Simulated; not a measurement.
# I3CsGe, a composed functional: a self-consistent calculation at fixed positions

Program: an electronic-structure code (development build), plane waves with its own PAW datasets. The cell matches entry 4123710 of the Crystallography Open Database, at 1.036 times its volume per atom.

## Input

Lengths are in Å, energies in eV and positions fractional. Keys for the starting density, mixing and convergence are left out.

```yaml
crystal:
  lattice:
    - [4.228018, 2.441043, 3.577997]
    - [-4.228018, 2.441043, 3.577997]
    - [0.0, -4.882096, 3.577997]
  atoms:
    - { symbol: I, position: [0.50693, 0.99874, 0.50693] }
    - { symbol: I, position: [0.50693, 0.50693, 0.99874] }
    - { symbol: I, position: [0.99874, 0.50693, 0.50693] }
    - { symbol: Cs, position: [0.01, 0.01, 0.01] }
    - { symbol: Ge, position: [0.53943, 0.53943, 0.53943] }
kpoints:
  mp_grid: { grid: [3, 3, 3], shift: [0.0, 0.0, 0.0] }
magnetization:
  spin_polarized: false
scf:
  occupations: { method: cold, width: 0.0979 }
  lower_state_search: "off"
hamiltonian:
  pseudopotentials: { kind: paw }
  xc: { exchange: r2scan, correlation: pbe }
basis:
  ecutwfc: 500
```

## Result

- Free energy: -32575.3627 eV per cell, -6515.0725 eV per atom (its zero depends on the PAW datasets)
- Energy extrapolated to zero smearing: -32575.3627 eV per cell
- Valence electrons: 74
- k-points at the start of the run: 6
- Spin: not polarised

Electrons near each atom are the smooth valence density's integral over a sphere (radii in Å: I 1.40, Cs 1.40, Ge 1.40). The spheres may overlap, only waves up to 11 Å⁻¹ are summed, and the values aren't ionic charges.

| Atom | Electrons |
|---|---|
| I 1 | 15.09 |
| I 2 | 15.09 |
| I 3 | 15.09 |
| Cs 4 | 6.66 |
| Ge 5 | 12.51 |

Long-wave Fourier components of the smooth valence density, as its integral over the cell times exp(-iG·r), in electrons:

| h k l | d, Å | Re | Im |
|---|---|---|---|
| 0 0 1 | 6.049 | -20.2 | 4.02 |
| 0 1 0 | 6.049 | -20.2 | 4.02 |
| 1 0 0 | 6.049 | -20.2 | 4.02 |
| 0 1 1 | 4.329 | 1.84 | -6.17 |
| 1 0 1 | 4.329 | 1.84 | -6.17 |
| 1 1 0 | 4.329 | 1.84 | -6.17 |
| 1 -1 0 | 4.228 | 3.22 | 0.00 |
| 0 1 -1 | 4.228 | 3.22 | 0.00 |
| 1 0 -1 | 4.228 | 3.22 | 0.00 |
| 1 1 1 | 3.578 | 30.9 | 3.54 |
| 1 1 -1 | 3.466 | 27.8 | 1.38 |
| 1 -1 1 | 3.466 | 27.8 | 1.38 |
| 1 -1 -1 | 3.466 | 27.8 | -1.38 |
| 0 0 2 | 3.025 | 41.9 | -6.50 |

This state isn't known to be the ground state.
